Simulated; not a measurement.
# Pr2Ni2S4O2, LDA: a self-consistent calculation at fixed positions

Program: an electronic-structure code (development build), plane waves with its own PAW datasets. The cell is a slab in vacuum. It was generated, and needn't be a real material.

## Input

Lengths are in Å, energies in eV and positions fractional. Keys for the starting density, mixing and convergence are left out.

```yaml
crystal:
  lattice:
    - [3.721369, 0.0, 0.0]
    - [0.123103, 12.559838, 0.0]
    - [0.0, 0.0, 20.28933492]
  atoms:
    - { symbol: Pr, position: [0.2372, 0.907773, 0.41893931], spin: 2.0 }
    - { symbol: Pr, position: [0.754159, 0.126507, 0.47682784], spin: 2.0 }
    - { symbol: Ni, position: [0.263273, 0.443493, 0.51058107], spin: 2.0 }
    - { symbol: Ni, position: [0.760087, 0.691268, 0.5592382], spin: 2.0 }
    - { symbol: S, position: [0.250037, 0.623888, 0.4757008] }
    - { symbol: S, position: [0.757085, 0.414508, 0.41899249] }
    - { symbol: S, position: [0.261792, 0.276987, 0.54372792] }
    - { symbol: S, position: [0.744395, 0.849828, 0.52522861] }
    - { symbol: O, position: [0.750394, 0.08945, 0.58106069] }
    - { symbol: O, position: [0.25558, 0.039763, 0.49045866] }
kpoints:
  mp_grid: { grid: [5, 2, 1], shift: [0.0, 0.0, 0.0] }
magnetization:
  spin_polarized: true
scf:
  occupations: { method: fermi_dirac }
hamiltonian:
  pseudopotentials: { kind: paw }
  xc: lda
efield:
  axis: 3
  dipole_correction: true
basis:
  ecutwfc: 420
```

## Result

- Free energy: -29635.0164 eV per cell, -2963.5016 eV per atom (its zero depends on the PAW datasets)
- Energy extrapolated to zero smearing: -29634.6281 eV per cell
- Valence electrons: 98
- k-points at the start of the run: 6
- Spin: collinear
- Total spin moment of the cell: about 4.6 μB

Electrons near each atom are the smooth valence density's integral over a sphere (radii in Å: Pr 1.40, Ni 1.38, S 1.32, O 0.95). The spheres may overlap, only waves up to 11 Å⁻¹ are summed, and the values aren't ionic charges. The spin moments are the program's own, from other spheres that don't overlap.

| Atom | Electrons | Spin moment, μB |
|---|---|---|
| Pr 1 | 10.53 | 2.07 |
| Pr 2 | 10.67 | 1.46 |
| Ni 3 | 17.31 | 0.37 |
| Ni 4 | 17.26 | 0.39 |
| S 5 | 4.99 | 0.09 |
| S 6 | 4.88 | 0.10 |
| S 7 | 5.10 | -0.08 |
| S 8 | 5.23 | -0.02 |
| O 9 | 5.32 | -0.60 |
| O 10 | 5.67 | -0.09 |

Long-wave Fourier components of the smooth valence density, as its integral over the cell times exp(-iG·r), in electrons:

| h k l | d, Å | Re | Im |
|---|---|---|---|
| 0 0 1 | 20.289 | -91.8 | 1.12 |
| 0 1 0 | 12.560 | -0.02 | 3.56 |
| 0 1 1 | 10.679 | -1.08 | -6.49 |
| 0 1 -1 | 10.679 | 3.16 | 1.11 |
| 0 0 2 | 10.145 | 75.1 | -3.31 |
| 0 1 2 | 7.892 | 0.73 | 7.33 |
| 0 1 -2 | 7.892 | -7.99 | -6.78 |
| 0 0 3 | 6.763 | -52.9 | 6.68 |
| 0 2 0 | 6.280 | 8.02 | -3.18 |
| 0 2 1 | 5.999 | 1.04 | -3.87 |
| 0 2 -1 | 5.999 | -16.6 | 10.8 |
| 0 1 3 | 5.955 | 0.05 | -6.27 |
| 0 1 -3 | 5.955 | 13.3 | 12.6 |
| 0 2 2 | 5.340 | -7.13 | 8.93 |

This state isn't known to be the ground state. An open f shell has many self-consistent states, and a run often ends in a higher one.
